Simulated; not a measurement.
# Ge4Pd4, PBE: a self-consistent calculation at fixed positions

Program: an electronic-structure code (development build), plane waves with its own PAW datasets. The cell matches entry 1541126 of the Crystallography Open Database, at 0.987 times its volume per atom.

## Input

Lengths are in Å, energies in eV and positions fractional. Keys for the starting density, mixing and convergence are left out.

```yaml
crystal:
  lattice:
    - [5.755868, 0.0, 0.0]
    - [0.0, 3.465268, 0.0]
    - [0.0, 0.0, 6.230713]
  atoms:
    - { symbol: Ge, position: [0.19, 0.25, 0.575] }
    - { symbol: Ge, position: [0.31, 0.75, 0.075] }
    - { symbol: Ge, position: [0.69, 0.25, 0.925] }
    - { symbol: Ge, position: [0.81, 0.75, 0.425] }
    - { symbol: Pd, position: [0.005, 0.25, 0.188] }
    - { symbol: Pd, position: [0.495, 0.75, 0.688] }
    - { symbol: Pd, position: [0.505, 0.25, 0.312] }
    - { symbol: Pd, position: [0.995, 0.75, 0.812] }
kpoints:
  mp_grid: { grid: [3, 5, 3], shift: [0.5, 0.5, 0.5] }
magnetization:
  spin_polarized: false
scf:
  occupations: { method: fermi_dirac }
  lower_state_search: "off"
hamiltonian:
  pseudopotentials: { kind: paw }
  xc: pbe
basis:
  ecutwfc: 420
```

## Result

- Free energy: -45074.7589 eV per cell, -5634.3449 eV per atom (its zero depends on the PAW datasets)
- Energy extrapolated to zero smearing: -45074.7343 eV per cell
- Valence electrons: 128
- k-points at the start of the run: 12
- Spin: not polarised

Electrons near each atom are the smooth valence density's integral over a sphere (radii in Å: Ge 1.40, Pd 1.40). The spheres may overlap, only waves up to 11 Å⁻¹ are summed, and the values aren't ionic charges.

| Atom | Electrons |
|---|---|
| Ge 1 | 13.13 |
| Ge 2 | 13.13 |
| Ge 3 | 13.13 |
| Ge 4 | 13.13 |
| Pd 5 | 17.63 |
| Pd 6 | 17.63 |
| Pd 7 | 17.63 |
| Pd 8 | 17.63 |

Long-wave Fourier components of the smooth valence density, as its integral over the cell times exp(-iG·r), in electrons:

| h k l | d, Å | Re | Im |
|---|---|---|---|
| 1 0 1 | 4.228 | 6.86 | 0.00 |
| 1 0 -1 | 4.228 | 6.86 | 0.00 |
| 0 0 2 | 3.115 | -11.0 | 0.00 |
| 0 1 1 | 3.028 | -25.8 | 0.00 |
| 0 1 -1 | 3.028 | 25.8 | 0.00 |
| 2 0 0 | 2.878 | 17.5 | 0.00 |
| 1 0 2 | 2.740 | -28.4 | 0.00 |
| 1 0 -2 | 2.740 | 28.4 | 0.00 |
| 1 1 1 | 2.680 | 29.3 | 0.00 |
| 1 1 -1 | 2.680 | 29.3 | 0.00 |
| 1 -1 1 | 2.680 | -29.3 | 0.00 |
| 1 -1 -1 | 2.680 | -29.3 | 0.00 |
| 2 0 1 | 2.613 | 8.67 | 0.00 |
| 2 0 -1 | 2.613 | -8.67 | 0.00 |

This state isn't known to be the ground state.
